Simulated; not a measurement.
# Au2Ru2Yb, PBEsol: a self-consistent calculation at fixed positions

Program: an electronic-structure code (development build), plane waves with its own PAW datasets. The cell is a known structure type with other elements put in, at an estimated volume. It was generated, and needn't be a real material.

## Input

Lengths are in Å, energies in eV and positions fractional. Keys for the starting density, mixing and convergence are left out.

```yaml
crystal:
  lattice:
    - [0.0, 4.124117, 0.0]
    - [4.124117, 0.0, 0.0]
    - [2.062059, 2.062059, -4.843327]
  atoms:
    - { symbol: Au, position: [0.3664, 0.3664, 0.2672] }
    - { symbol: Au, position: [0.6336, 0.6336, 0.7328] }
    - { symbol: Ru, position: [0.75, 0.25, 0.5] }
    - { symbol: Ru, position: [0.25, 0.75, 0.5] }
    - { symbol: Yb, position: [0.0, 0.0, 0.0] }
kpoints:
  mp_grid: { grid: [5, 5, 4], shift: [0.0, 0.0, 0.5] }
magnetization:
  spin_polarized: false
scf:
  occupations: { method: fermi_dirac }
  lower_state_search: "off"
hamiltonian:
  pseudopotentials: { kind: paw }
  xc: pbesol
basis:
  ecutwfc: 420
```

## Result

- Free energy: -51318.7625 eV per cell, -10263.7525 eV per atom (its zero depends on the PAW datasets)
- Energy extrapolated to zero smearing: -51318.6370 eV per cell
- Valence electrons: 94
- k-points at the start of the run: 30
- Spin: not polarised

Electrons near each atom are the smooth valence density's integral over a sphere (radii in Å: Au 1.40, Ru 1.40, Yb 1.40). The spheres may overlap, only waves up to 11 Å⁻¹ are summed, and the values aren't ionic charges.

| Atom | Electrons |
|---|---|
| Au 1 | 18.68 |
| Au 2 | 18.68 |
| Ru 3 | 15.86 |
| Ru 4 | 15.86 |
| Yb 5 | 22.08 |

Long-wave Fourier components of the smooth valence density, as its integral over the cell times exp(-iG·r), in electrons:

| h k l | d, Å | Re | Im |
|---|---|---|---|
| 0 0 1 | 4.843 | -9.15 | 0.00 |
| 0 1 0 | 3.795 | 0.05 | 0.00 |
| 1 0 0 | 3.795 | 0.05 | 0.00 |
| 0 1 1 | 3.795 | 0.05 | 0.00 |
| 1 0 1 | 3.795 | 0.05 | 0.00 |
| 1 -1 0 | 2.916 | 20.0 | 0.00 |
| 1 1 1 | 2.916 | 20.0 | 0.00 |
| 0 1 -1 | 2.542 | 30.7 | 0.00 |
| 1 0 -1 | 2.542 | 30.7 | 0.00 |
| 0 1 2 | 2.542 | 30.7 | 0.00 |
| 1 0 2 | 2.542 | 30.7 | 0.00 |
| 1 1 0 | 2.498 | 28.3 | 0.00 |
| 1 1 2 | 2.498 | 28.3 | 0.00 |
| 1 -1 1 | 2.498 | 28.3 | 0.00 |

This state isn't known to be the ground state.
